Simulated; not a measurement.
# EuB6, a composed functional: a self-consistent calculation at fixed positions

Program: an electronic-structure code (development build), plane waves with its own PAW datasets. The cell is strained, with displaced atoms. It was generated, and needn't be a real material.

## Input

Lengths are in Å, energies in eV and positions fractional. Keys for the starting density, mixing and convergence are left out.

```yaml
crystal:
  lattice:
    - [4.113138, 0.014209, -0.074809]
    - [0.014209, 4.268106, 0.053564]
    - [-0.074809, 0.053564, 4.386772]
  atoms:
    - { symbol: Eu, position: [0.996283, 0.976613, 0.032147] }
    - { symbol: B, position: [0.181016, 0.535246, 0.504741] }
    - { symbol: B, position: [0.508166, 0.243064, 0.487868] }
    - { symbol: B, position: [0.790275, 0.478472, 0.482063] }
    - { symbol: B, position: [0.482484, 0.796093, 0.554524] }
    - { symbol: B, position: [0.52939, 0.50762, 0.186882] }
    - { symbol: B, position: [0.546651, 0.50579, 0.822621] }
kpoints:
  mp_grid: { grid: [5, 4, 4], shift: [0.0, 0.0, 0.5] }
magnetization:
  spin_polarized: false
scf:
  occupations: { method: gaussian, width: 0.026 }
  lower_state_search: standard
hamiltonian:
  pseudopotentials: { kind: paw }
  xc: { exchange: r2scan, correlation: pbe }
basis:
  ecutwfc: 500
```

## Result

- Free energy: -9713.2323 eV per cell, -1387.6046 eV per atom (its zero depends on the PAW datasets)
- Energy extrapolated to zero smearing: -9713.2313 eV per cell
- Valence electrons: 35
- k-points at the start of the run: 40
- Spin: not polarised

Electrons near each atom are the smooth valence density's integral over a sphere (radii in Å: Eu 1.40, B 1.15). The spheres may overlap, only waves up to 11 Å⁻¹ are summed, and the values aren't ionic charges.

| Atom | Electrons |
|---|---|
| Eu 1 | 14.62 |
| B 2 | 3.34 |
| B 3 | 3.50 |
| B 4 | 3.80 |
| B 5 | 3.25 |
| B 6 | 3.45 |
| B 7 | 3.40 |

Long-wave Fourier components of the smooth valence density, as the integral over the cell of the density times exp(-iG·r), in electrons:

| h k l | d, Å | Re | Im |
|---|---|---|---|
| 0 0 1 | 4.384 | 5.56 | -2.21 |
| 0 1 0 | 4.267 | 4.62 | 2.08 |
| 1 0 0 | 4.111 | 5.46 | 1.27 |
| 0 1 1 | 3.096 | 10.5 | -0.10 |
| 1 0 -1 | 3.053 | 9.97 | 2.82 |
| 0 1 -1 | 3.020 | 10.8 | 3.09 |
| 1 1 0 | 2.972 | 11.3 | 0.82 |
| 1 -1 0 | 2.950 | 9.99 | -2.10 |
| 1 0 1 | 2.947 | 9.93 | -1.74 |
| 1 -1 -1 | 2.497 | 10.9 | 0.94 |
| 1 1 -1 | 2.469 | 8.32 | 2.69 |
| 1 1 1 | 2.450 | 9.45 | -0.62 |
| 1 -1 1 | 2.400 | 9.00 | -2.41 |
| 0 0 2 | 2.192 | 8.08 | -2.82 |

This state isn't known to be the ground state. Spin polarisation was switched off, and a magnetic state may lie much lower.
